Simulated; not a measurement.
# Pb4Br8, a composed functional: a self-consistent calculation at fixed positions

Program: an electronic-structure code (development build), plane waves with its own PAW datasets. The cell is strained, with displaced atoms. It was generated, and needn't be a real material.

## Input

Lengths are in Å, energies in eV and positions fractional. Keys for the starting density, mixing and convergence are left out.

```yaml
crystal:
  lattice:
    - [9.58205, -0.143874, 0.152847]
    - [-0.122626, 8.018232, 0.044646]
    - [0.076973, 0.026379, 4.778653]
  atoms:
    - { symbol: Pb, position: [0.074522, 0.258804, 0.291809] }
    - { symbol: Pb, position: [0.869321, 0.716237, 0.724578] }
    - { symbol: Pb, position: [0.584968, 0.268093, 0.7694] }
    - { symbol: Pb, position: [0.411966, 0.790318, 0.222643] }
    - { symbol: Br, position: [0.11663, 0.884856, 0.291363] }
    - { symbol: Br, position: [0.908053, 0.124214, 0.802093] }
    - { symbol: Br, position: [0.557557, 0.683871, 0.748464] }
    - { symbol: Br, position: [0.417681, 0.326073, 0.251052] }
    - { symbol: Br, position: [0.777238, 0.478501, 0.231747] }
    - { symbol: Br, position: [0.184693, 0.512408, 0.758098] }
    - { symbol: Br, position: [0.368243, 0.043447, 0.694807] }
    - { symbol: Br, position: [0.698985, 0.989441, 0.239633] }
kpoints:
  mp_grid: { grid: [2, 3, 4], shift: [0.0, 0.5, 0.5] }
magnetization:
  spin_polarized: false
scf:
  occupations: { method: fermi_dirac }
  lower_state_search: "off"
hamiltonian:
  pseudopotentials: { kind: paw }
  xc:
    exchange: { pbe: { weight: 1.0, kappa: 0.852, mu: 0.2227 } }
    correlation: { pbe: { weight: 1.0, beta: 0.0751 } }
basis:
  ecutwfc: 420
```

## Result

- Free energy: -69908.1610 eV per cell, -5825.6801 eV per atom (its zero depends on the PAW datasets)
- Energy extrapolated to zero smearing: -69908.1610 eV per cell
- Valence electrons: 112
- k-points at the start of the run: 12
- Spin: not polarised

Electrons near each atom are the smooth valence density's integral over a sphere (radii in Å: Pb 1.40, Br 1.40). The spheres may overlap, only waves up to 11 Å⁻¹ are summed, and the values aren't ionic charges.

| Atom | Electrons |
|---|---|
| Pb 1 | 11.74 |
| Pb 2 | 11.69 |
| Pb 3 | 11.82 |
| Pb 4 | 11.80 |
| Br 5 | 6.06 |
| Br 6 | 6.06 |
| Br 7 | 6.12 |
| Br 8 | 6.09 |
| Br 9 | 6.04 |
| Br 10 | 6.02 |
| Br 11 | 6.11 |
| Br 12 | 6.05 |

Long-wave Fourier components of the smooth valence density, as the integral over the cell of the density times exp(-iG·r), in electrons:

| h k l | d, Å | Re | Im |
|---|---|---|---|
| 1 0 0 | 9.575 | -5.95 | 3.45 |
| 0 1 0 | 8.015 | 1.99 | -2.32 |
| 1 -1 0 | 6.241 | 0.34 | -0.46 |
| 1 1 0 | 6.056 | -2.93 | -5.03 |
| 2 0 0 | 4.787 | 11.4 | 2.55 |
| 0 0 1 | 4.777 | -1.60 | -0.06 |
| 1 0 1 | 4.330 | -18.6 | 0.70 |
| 1 0 -1 | 4.220 | 10.0 | 5.30 |
| 2 -1 0 | 4.167 | 22.9 | 10.5 |
| 0 1 1 | 4.125 | -2.51 | -5.35 |
| 0 1 -1 | 4.082 | 0.51 | 5.36 |
| 2 1 0 | 4.056 | -16.9 | -2.62 |
| 0 2 0 | 4.008 | -23.6 | 3.07 |
| 1 -1 1 | 3.815 | 14.0 | 5.34 |

This state isn't known to be the ground state.
